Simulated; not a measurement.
# Ru4Lu2, PBE with spin-orbit coupling: a self-consistent calculation at fixed positions

Program: an electronic-structure code (development build), plane waves with its own PAW datasets. The cell is a known structure type with other elements put in, at an estimated volume. It was generated, and needn't be a real material.

## Input

Lengths are in Å, energies in eV and positions fractional. Keys for the starting density, mixing and convergence are left out.

```yaml
crystal:
  lattice:
    - [0.0, 3.628502, 3.628502]
    - [3.628502, 0.0, 3.628502]
    - [3.628502, 3.628502, 0.0]
  atoms:
    - { symbol: Ru, position: [0.625, 0.625, 0.625], spin: 2, spin_axis: [0.70711, 0.70711, 0.0] }
    - { symbol: Ru, position: [0.125, 0.625, 0.625], spin: -2, spin_axis: [0.70711, 0.70711, 0.0] }
    - { symbol: Ru, position: [0.625, 0.625, 0.125], spin: 2, spin_axis: [0.70711, 0.70711, 0.0] }
    - { symbol: Ru, position: [0.625, 0.125, 0.625], spin: -2, spin_axis: [0.70711, 0.70711, 0.0] }
    - { symbol: Lu, position: [0.0, 0.0, 0.0] }
    - { symbol: Lu, position: [0.25, 0.25, 0.25] }
kpoints:
  mp_grid: { grid: [4, 4, 4], shift: [0.0, 0.0, 0.0] }
magnetization:
  noncollinear: true
  spin_orbit: true
scf:
  occupations: { method: fermi_dirac }
hamiltonian:
  pseudopotentials: { kind: paw_fr }
  xc: pbe
basis:
  ecutwfc: 420
```

## Result

- Free energy: -53021.7103 eV per cell, -8836.9517 eV per atom (its zero depends on the PAW datasets)
- Energy extrapolated to zero smearing: -53021.5981 eV per cell
- Valence electrons: 114
- k-points at the start of the run: 18
- Spin: spinor wavefunctions, with every site's spin moment under 0.01 μB

Electrons near each atom are the smooth valence density's integral over a sphere (radii in Å: Ru 1.40, Lu 1.40). The spheres may overlap, only waves up to 11 Å⁻¹ are summed, and the values aren't ionic charges.

| Atom | Electrons |
|---|---|
| Ru 1 | 15.53 |
| Ru 2 | 15.53 |
| Ru 3 | 15.53 |
| Ru 4 | 15.53 |
| Lu 5 | 23.15 |
| Lu 6 | 23.15 |

Long-wave Fourier components of the smooth valence density, as the integral over the cell of the density times exp(-iG·r), in electrons:

| h k l | d, Å | Re | Im |
|---|---|---|---|
| 0 1 0 | 4.190 | 2.94 | -2.94 |
| 1 0 0 | 4.190 | 2.94 | -2.94 |
| 1 1 1 | 4.190 | 2.94 | 2.94 |
| 0 0 1 | 4.190 | 2.94 | -2.94 |
| 1 -1 0 | 2.566 | 30.9 | 0.00 |
| 0 1 -1 | 2.566 | 30.9 | 0.00 |
| 1 0 -1 | 2.566 | 30.9 | 0.00 |
| 1 2 1 | 2.566 | 30.9 | 0.00 |
| 2 1 1 | 2.566 | 30.9 | 0.00 |
| 1 1 2 | 2.566 | 30.9 | 0.00 |
| 0 1 2 | 2.188 | 23.1 | 23.1 |
| 0 2 1 | 2.188 | 23.1 | 23.1 |
| 1 0 2 | 2.188 | 23.1 | 23.1 |
| 1 1 -1 | 2.188 | 23.1 | -23.1 |

This state isn't known to be the ground state.
